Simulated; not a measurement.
# InTm, PBE: a self-consistent calculation at fixed positions

Program: an electronic-structure code (development build), plane waves with its own PAW datasets. The cell is a known structure type with other elements put in, then strained and with its atoms displaced. It was generated, and needn't be a real material.

## Input

Lengths are in Å, energies in eV and positions fractional. Keys for the starting density, mixing and convergence are left out.

```yaml
crystal:
  lattice:
    - [-0.065803, 3.21866, 3.02647]
    - [3.067294, 0.013922, 2.946745]
    - [3.082983, 3.154623, -0.001766]
  atoms:
    - { symbol: In, position: [0.012877, 0.998963, 0.990064] }
    - { symbol: Tm, position: [0.499683, 0.480346, 0.503102] }
kpoints:
  mp_grid: { grid: [5, 5, 5], shift: [0.0, 0.5, 0.0] }
magnetization:
  spin_polarized: true
scf:
  occupations: { method: fermi_dirac }
hamiltonian:
  pseudopotentials: { kind: paw }
  xc: pbe
basis:
  ecutwfc: 420
```

## Result

- Free energy: -18509.5858 eV per cell, -9254.7929 eV per atom (its zero depends on the PAW datasets)
- Energy extrapolated to zero smearing: -18509.4580 eV per cell
- Valence electrons: 36
- k-points at the start of the run: 63
- Spin: collinear
- Total spin moment of the cell: about 1.2 μB

Electrons near each atom are the smooth valence density's integral over a sphere (radii in Å: In 1.40, Tm 1.40). The spheres may overlap, only waves up to 11 Å⁻¹ are summed, and the values aren't ionic charges. The spin moments are the program's own, from other spheres that don't overlap.

| Atom | Electrons | Spin moment, μB |
|---|---|---|
| In 1 | 11.59 | -0.02 |
| Tm 2 | 20.85 | 1.28 |

Long-wave Fourier components of the smooth valence density, as its integral over the cell times exp(-iG·r), in electrons:

| h k l | d, Å | Re | Im |
|---|---|---|---|
| 1 0 0 | 3.648 | -8.60 | -0.75 |
| 0 0 1 | 3.550 | -8.53 | 0.88 |
| 1 1 1 | 3.545 | -8.42 | -1.93 |
| 0 1 0 | 3.521 | -8.35 | -2.06 |
| 1 0 1 | 3.179 | 24.1 | -0.43 |
| 0 1 1 | 3.107 | 23.6 | 2.19 |
| 1 1 0 | 2.986 | 23.0 | 1.39 |
| 1 -1 0 | 2.239 | 18.3 | -2.05 |
| 1 1 2 | 2.205 | 18.1 | 1.38 |
| 2 1 1 | 2.204 | 18.1 | 0.88 |
| 1 0 -1 | 2.182 | 17.9 | -0.49 |
| 0 1 -1 | 2.150 | 17.6 | 1.49 |
| 1 2 1 | 2.125 | 17.2 | 2.79 |
| 2 0 1 | 1.928 | -6.86 | -0.28 |

This state isn't known to be the ground state. An open f shell has many self-consistent states, and a run often ends in a higher one.
